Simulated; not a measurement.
# Ge4N4O2, PBE: a self-consistent calculation at fixed positions

Program: an electronic-structure code (development build), plane waves with its own PAW datasets. The cell is a slab in vacuum. It was generated, and needn't be a real material.

## Input

Lengths are in Å, energies in eV and positions fractional. Keys for the starting density, mixing and convergence are left out.

```yaml
crystal:
  lattice:
    - [7.349234, 0.0, 0.0]
    - [1.755913, 5.096812, 0.0]
    - [0.0, 0.0, 21.36590659]
  atoms:
    - { symbol: Ge, position: [0.728045, 0.353039, 0.43655445] }
    - { symbol: Ge, position: [0.457078, 0.806542, 0.50975032] }
    - { symbol: Ge, position: [0.040731, 0.161963, 0.53918545] }
    - { symbol: Ge, position: [0.615252, 0.23922, 0.56587284] }
    - { symbol: "N", position: [0.571072, 0.465412, 0.49476763] }
    - { symbol: "N", position: [0.250672, 0.854145, 0.55529274] }
    - { symbol: "N", position: [0.375924, 0.96953, 0.43412716] }
    - { symbol: "N", position: [0.967511, 0.136407, 0.45926359] }
    - { symbol: O, position: [0.127794, 0.422872, 0.53703678] }
    - { symbol: O, position: [0.629258, 0.914517, 0.53764394] }
kpoints:
  mp_grid: { grid: [3, 4, 1], shift: [0.0, 0.5, 0.0] }
magnetization:
  spin_polarized: false
scf:
  occupations: { method: fermi_dirac }
hamiltonian:
  pseudopotentials: { kind: paw }
  xc: pbe
basis:
  ecutwfc: 420
efield:
  axis: 3
  dipole_correction: true
  amplitude: -0.158
```

## Result

- Free energy: -19836.2207 eV per cell, -1983.6221 eV per atom (its zero depends on the PAW datasets)
- Energy extrapolated to zero smearing: -19836.0085 eV per cell
- Valence electrons: 88
- k-points at the start of the run: 6
- Spin: not polarised

Electrons near each atom are the smooth valence density's integral over a sphere (radii in Å: Ge 1.40, N 1.02, O 0.95). The spheres may overlap, only waves up to 11 Å⁻¹ are summed, and the values aren't ionic charges.

| Atom | Electrons |
|---|---|
| Ge 1 | 13.73 |
| Ge 2 | 15.14 |
| Ge 3 | 14.05 |
| Ge 4 | 13.21 |
| N 5 | 5.27 |
| N 6 | 4.81 |
| N 7 | 4.41 |
| N 8 | 4.77 |
| O 9 | 5.52 |
| O 10 | 5.83 |

Long-wave Fourier components of the smooth valence density, as the integral over the cell of the density times exp(-iG·r), in electrons:

| h k l | d, Å | Re | Im |
|---|---|---|---|
| 0 0 1 | 21.366 | -83.3 | 5.47 |
| 0 0 2 | 10.683 | 70.2 | -10.4 |
| 0 0 3 | 7.122 | -51.5 | 14.5 |
| 1 0 0 | 6.948 | -14.0 | 9.09 |
| 1 0 1 | 6.608 | 16.1 | -8.61 |
| 1 0 -1 | 6.608 | 10.2 | -7.41 |
| 1 0 2 | 5.825 | -16.4 | 6.03 |
| 1 0 -2 | 5.825 | -5.27 | 4.07 |
| 0 0 4 | 5.341 | 30.6 | -17.3 |
| 0 1 0 | 5.097 | 9.31 | -19.8 |
| 1 0 3 | 4.973 | 15.5 | -1.88 |
| 1 0 -3 | 4.973 | 0.24 | 0.06 |
| 0 1 1 | 4.958 | -7.91 | 21.1 |
| 0 1 -1 | 4.958 | -9.90 | 14.5 |

This state isn't known to be the ground state.
